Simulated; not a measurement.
# Zr2F3, a composed functional: a self-consistent calculation at fixed positions

Program: an electronic-structure code (development build), plane waves with its own PAW datasets. The cell is a known structure type with other elements put in, at an estimated volume. It was generated, and needn't be a real material.

## Input

Lengths are in Å, energies in eV and positions fractional. Keys for the starting density, mixing and convergence are left out.

```yaml
crystal:
  lattice:
    - [3.151225, 0.0, 0.0]
    - [-1.575612, 2.729042, 0.0]
    - [-1.575612, 0.909681, 7.404762]
  atoms:
    - { symbol: Zr, position: [0.6, 0.4, 0.8] }
    - { symbol: Zr, position: [0.4, 0.6, 0.2] }
    - { symbol: F, position: [0.789, 0.211, 0.367] }
    - { symbol: F, position: [0.211, 0.789, 0.633] }
    - { symbol: F, position: [0.0, 0.0, 0.0] }
kpoints:
  mp_grid: { grid: [4, 4, 1], shift: [0, 0, 0] }
magnetization:
  spin_polarized: false
scf:
  occupations: { method: fermi_dirac }
hamiltonian:
  pseudopotentials: { kind: paw }
  xc:
    exchange: pbe
    correlation: pbe
    exx: [{ coeff: 0.163, omega: 1.123 }, { coeff: 0.041 }]
basis:
  ecutwfc: 420
```

## Result

The hybrid ran on the mesh above. Its free energy and density were then corrected to a 7×7×3 mesh, by adding the change that a PBE run showed between the two meshes.

- Free energy: -10796.2490 eV per cell, -2159.2498 eV per atom (its zero depends on the PAW datasets)
- Valence electrons: 45
- k-points at the start of the run: 7
- Spin: not polarised

Electrons near each atom are the smooth valence density's integral over a sphere (radii in Å: Zr 1.40, F 0.96). The spheres may overlap, only waves up to 11 Å⁻¹ are summed, and the values aren't ionic charges.

| Atom | Electrons |
|---|---|
| Zr 1 | 10.28 |
| Zr 2 | 10.28 |
| F 3 | 6.78 |
| F 4 | 6.78 |
| F 5 | 6.81 |

Long-wave Fourier components of the smooth valence density, as its integral over the cell times exp(-iG·r), in electrons:

| h k l | d, Å | Re | Im |
|---|---|---|---|
| 0 0 1 | 7.405 | 4.15 | 0.00 |
| 0 0 2 | 3.702 | -7.23 | 0.00 |
| 0 1 0 | 2.709 | -0.81 | 0.00 |
| 1 0 0 | 2.709 | -0.81 | 0.00 |
| 1 -1 -1 | 2.709 | -0.81 | 0.00 |
| 0 1 1 | 2.650 | -0.94 | 0.00 |
| 1 0 -1 | 2.650 | -0.94 | 0.00 |
| 1 -1 0 | 2.650 | -0.93 | 0.00 |
| 0 0 3 | 2.468 | 4.77 | 0.00 |
| 0 1 -1 | 2.449 | 2.70 | 0.00 |
| 1 0 1 | 2.449 | 2.70 | 0.00 |
| 1 -1 -2 | 2.449 | 2.70 | 0.00 |
| 0 1 2 | 2.325 | 21.5 | 0.00 |
| 1 0 -2 | 2.325 | 21.5 | 0.00 |

This state isn't known to be the ground state.
